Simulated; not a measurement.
# Ag2YIn, HSE06 with spin-orbit coupling: a self-consistent calculation at fixed positions

Program: an electronic-structure code (development build), plane waves with its own PAW datasets. The cell is a known structure type with other elements put in, then strained and with its atoms displaced. It was generated, and needn't be a real material.

## Input

Lengths are in Å, energies in eV and positions fractional. Keys for the starting density, mixing and convergence are left out.

```yaml
crystal:
  lattice:
    - [0.012833, 3.445991, 3.54855]
    - [3.477222, -0.000665, 3.562048]
    - [3.440894, 3.423162, 0.035662]
  atoms:
    - { symbol: Ag, position: [0.233545, 0.249971, 0.310038] }
    - { symbol: Ag, position: [0.76389, 0.804715, 0.634752] }
    - { symbol: "Y", position: [0.017069, 0.95019, 0.984364] }
    - { symbol: In, position: [0.509045, 0.496549, 0.504814] }
kpoints:
  mp_grid: { grid: [3, 3, 3], shift: [0, 0, 0] }
magnetization:
  noncollinear: true
  spin_orbit: true
scf:
  occupations: { method: fermi_dirac, width: 0.0114 }
hamiltonian:
  pseudopotentials: { kind: paw_fr }
  xc: hse06
basis:
  ecutwfc: 420
```

## Result

The hybrid ran on the mesh above. Its free energy and density were then corrected to a 5×5×5 mesh, by adding the change that a PBE run showed between the two meshes.

- Free energy: -24636.5935 eV per cell, -6159.1484 eV per atom (its zero depends on the PAW datasets)
- Valence electrons: 62
- k-points at the start of the run: 14
- Spin: spinor wavefunctions, with every site's spin moment under 0.01 μB

Electrons near each atom are the smooth valence density's integral over a sphere (radii in Å: Ag 1.40, Y 1.40, In 1.40). The spheres may overlap, only waves up to 11 Å⁻¹ are summed, and the values aren't ionic charges.

| Atom | Electrons |
|---|---|
| Ag 1 | 18.22 |
| Ag 2 | 18.24 |
| Y 3 | 8.92 |
| In 4 | 11.52 |

Long-wave Fourier components of the smooth valence density, as the integral over the cell of the density times exp(-iG·r), in electrons:

| h k l | d, Å | Re | Im |
|---|---|---|---|
| 0 1 0 | 4.031 | 2.22 | 1.06 |
| 1 1 1 | 4.029 | 5.60 | 2.79 |
| 1 0 0 | 4.011 | 0.33 | -0.19 |
| 0 0 1 | 3.975 | -17.9 | -1.75 |
| 1 1 0 | 3.537 | -12.1 | 5.40 |
| 0 1 1 | 3.452 | -11.8 | 2.31 |
| 1 0 1 | 3.435 | -10.0 | -5.28 |
| 1 2 1 | 2.488 | 30.7 | -1.37 |
| 2 1 1 | 2.472 | 31.2 | 0.41 |
| 0 1 -1 | 2.456 | 25.0 | -4.24 |
| 1 0 -1 | 2.453 | 26.7 | -3.75 |
| 1 -1 0 | 2.443 | 30.5 | 1.68 |
| 1 1 2 | 2.427 | 23.4 | 3.51 |
| 2 2 1 | 2.133 | -2.53 | 2.17 |

This state isn't known to be the ground state.
